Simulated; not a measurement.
# TeCu2Na2O6, a composed functional: a self-consistent calculation at fixed positions

Program: an electronic-structure code (development build), plane waves with its own PAW datasets. The cell is a slab in vacuum. It was generated, and needn't be a real material.

## Input

Lengths are in Å, energies in eV and positions fractional. Keys for the starting density, mixing and convergence are left out.

```yaml
crystal:
  lattice:
    - [5.321408, 0.0, 0.0]
    - [1.690818, -5.715768, 0.0]
    - [0.0, 0.0, 21.32336774]
  atoms:
    - { symbol: Te, position: [0.684551, 0.138089, 0.55425789] }
    - { symbol: Cu, position: [0.620565, 0.017664, 0.39862371] }
    - { symbol: Cu, position: [0.177555, 0.075606, 0.47745622] }
    - { symbol: Na, position: [0.945288, 0.609129, 0.51249705] }
    - { symbol: Na, position: [0.355424, 0.707143, 0.60137629] }
    - { symbol: O, position: [0.000512, 0.965656, 0.54392342] }
    - { symbol: O, position: [0.823202, 0.302521, 0.47780359] }
    - { symbol: O, position: [0.360869, 0.381848, 0.54280642] }
    - { symbol: O, position: [0.013403, 0.778433, 0.41281741] }
    - { symbol: O, position: [0.565073, 0.959339, 0.50633866] }
    - { symbol: O, position: [0.823858, 0.383284, 0.60092907] }
kpoints:
  mp_grid: { grid: [4, 3, 1], shift: [0.0, 0.0, 0.0] }
magnetization:
  spin_polarized: false
scf:
  occupations: { method: fermi_dirac }
  lower_state_search: "off"
hamiltonian:
  pseudopotentials: { kind: paw }
  xc: { exchange: rpw86, correlation: pbe }
efield:
  axis: 3
  dipole_correction: true
basis:
  ecutwfc: 420
```

## Result

- Free energy: -26755.6579 eV per cell, -2432.3325 eV per atom (its zero depends on the PAW datasets)
- Energy extrapolated to zero smearing: -26755.4836 eV per cell
- Valence electrons: 108
- k-points at the start of the run: 7
- Spin: not polarised

Electrons near each atom are the smooth valence density's integral over a sphere (radii in Å: Te 1.40, Cu 1.40, Na 1.40, O 0.95). The spheres may overlap, only waves up to 11 Å⁻¹ are summed, and the values aren't ionic charges.

| Atom | Electrons |
|---|---|
| Te 1 | 15.66 |
| Cu 2 | 17.88 |
| Cu 3 | 18.53 |
| Na 4 | 8.46 |
| Na 5 | 8.23 |
| O 6 | 5.91 |
| O 7 | 5.54 |
| O 8 | 5.62 |
| O 9 | 5.30 |
| O 10 | 5.85 |
| O 11 | 5.47 |

Long-wave Fourier components of the smooth valence density, as its integral over the cell times exp(-iG·r), in electrons:

| h k l | d, Å | Re | Im |
|---|---|---|---|
| 0 0 1 | 21.323 | -98.1 | 0.38 |
| 0 0 2 | 10.662 | 72.2 | -1.60 |
| 0 0 3 | 7.108 | -39.6 | 3.97 |
| 0 1 0 | 5.716 | 34.2 | -11.9 |
| 0 1 1 | 5.521 | -29.7 | -1.27 |
| 0 1 -1 | 5.521 | -32.5 | 25.7 |
| 0 0 4 | 5.331 | 11.4 | -7.11 |
| 1 0 0 | 5.103 | 0.29 | 11.9 |
| 0 1 2 | 5.037 | 20.4 | 8.64 |
| 0 1 -2 | 5.037 | 25.4 | -34.0 |
| 1 0 1 | 4.963 | 0.52 | -8.39 |
| 1 0 -1 | 4.963 | -5.21 | -10.3 |
| 1 0 2 | 4.603 | 4.19 | 2.08 |
| 1 0 -2 | 4.603 | 11.0 | 3.41 |

This state isn't known to be the ground state.
